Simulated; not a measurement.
# Sr2Fe4S6, a composed functional: a self-consistent calculation at fixed positions

Program: an electronic-structure code (development build), plane waves with its own PAW datasets. The cell is a known structure type with other elements put in, then strained and with its atoms displaced. It was generated, and needn't be a real material.

## Input

Lengths are in Å, energies in eV and positions fractional. Keys for the starting density, mixing and convergence are left out.

```yaml
crystal:
  lattice:
    - [4.210798, 5.476474, -0.053886]
    - [4.38009, -5.609015, -0.035914]
    - [0.054042, 0.008468, -5.07938]
  atoms:
    - { symbol: Sr, position: [0.684011, 0.31188, 0.744183] }
    - { symbol: Sr, position: [0.311037, 0.687703, 0.254384] }
    - { symbol: Fe, position: [0.842762, 0.845909, 0.014445] }
    - { symbol: Fe, position: [0.167468, 0.142252, 0.470714] }
    - { symbol: Fe, position: [0.153033, 0.141469, 0.993593] }
    - { symbol: Fe, position: [0.841082, 0.823836, 0.503409] }
    - { symbol: S, position: [0.571081, 0.830776, 0.735406] }
    - { symbol: S, position: [0.430781, 0.176751, 0.25668] }
    - { symbol: S, position: [0.81923, 0.565168, 0.251845] }
    - { symbol: S, position: [0.165201, 0.398479, 0.712972] }
    - { symbol: S, position: [0.111955, 0.889237, 0.754828] }
    - { symbol: S, position: [0.862457, 0.097107, 0.286094] }
kpoints:
  mp_grid: { grid: [3, 3, 4], shift: [0.0, 0.5, 0.0] }
magnetization:
  spin_polarized: false
scf:
  occupations: { method: fermi_dirac }
  lower_state_search: "off"
hamiltonian:
  pseudopotentials: { kind: paw }
  xc: { exchange: r2scan, correlation: pbe }
basis:
  ecutwfc: 500
```

## Result

- Free energy: -30495.2515 eV per cell, -2541.2710 eV per atom (its zero depends on the PAW datasets)
- Energy extrapolated to zero smearing: -30495.1289 eV per cell
- Valence electrons: 120
- k-points at the start of the run: 19
- Spin: not polarised

Electrons near each atom are the smooth valence density's integral over a sphere (radii in Å: Sr 1.40, Fe 1.40, S 1.32). The spheres may overlap, only waves up to 11 Å⁻¹ are summed, and the values aren't ionic charges.

| Atom | Electrons |
|---|---|
| Sr 1 | 7.93 |
| Sr 2 | 7.91 |
| Fe 3 | 16.07 |
| Fe 4 | 16.37 |
| Fe 5 | 16.06 |
| Fe 6 | 16.26 |
| S 7 | 5.43 |
| S 8 | 5.55 |
| S 9 | 5.44 |
| S 10 | 5.44 |
| S 11 | 5.73 |
| S 12 | 5.57 |

Long-wave Fourier components of the smooth valence density, as the integral over the cell of the density times exp(-iG·r), in electrons:

| h k l | d, Å | Re | Im |
|---|---|---|---|
| 0 1 0 | 6.891 | 31.5 | 1.62 |
| 1 0 0 | 6.689 | 28.3 | 0.58 |
| 1 -1 0 | 5.541 | 47.6 | -4.68 |
| 0 0 1 | 5.079 | -2.91 | -2.95 |
| 1 1 0 | 4.293 | -13.3 | -1.17 |
| 0 1 1 | 4.117 | 4.71 | -1.26 |
| 1 0 1 | 4.082 | -2.43 | -0.59 |
| 0 1 -1 | 4.060 | -1.04 | 1.04 |
| 1 0 -1 | 4.009 | 4.19 | 1.01 |
| 1 -1 1 | 3.751 | 0.96 | -1.16 |
| 1 -1 -1 | 3.737 | 0.07 | 2.83 |
| 0 2 0 | 3.445 | -23.2 | -1.66 |
| 1 -2 0 | 3.432 | 37.7 | -3.32 |
| 2 -1 0 | 3.356 | 33.7 | -2.40 |

This state isn't known to be the ground state. Spin polarisation was switched off, and a magnetic state may lie much lower.
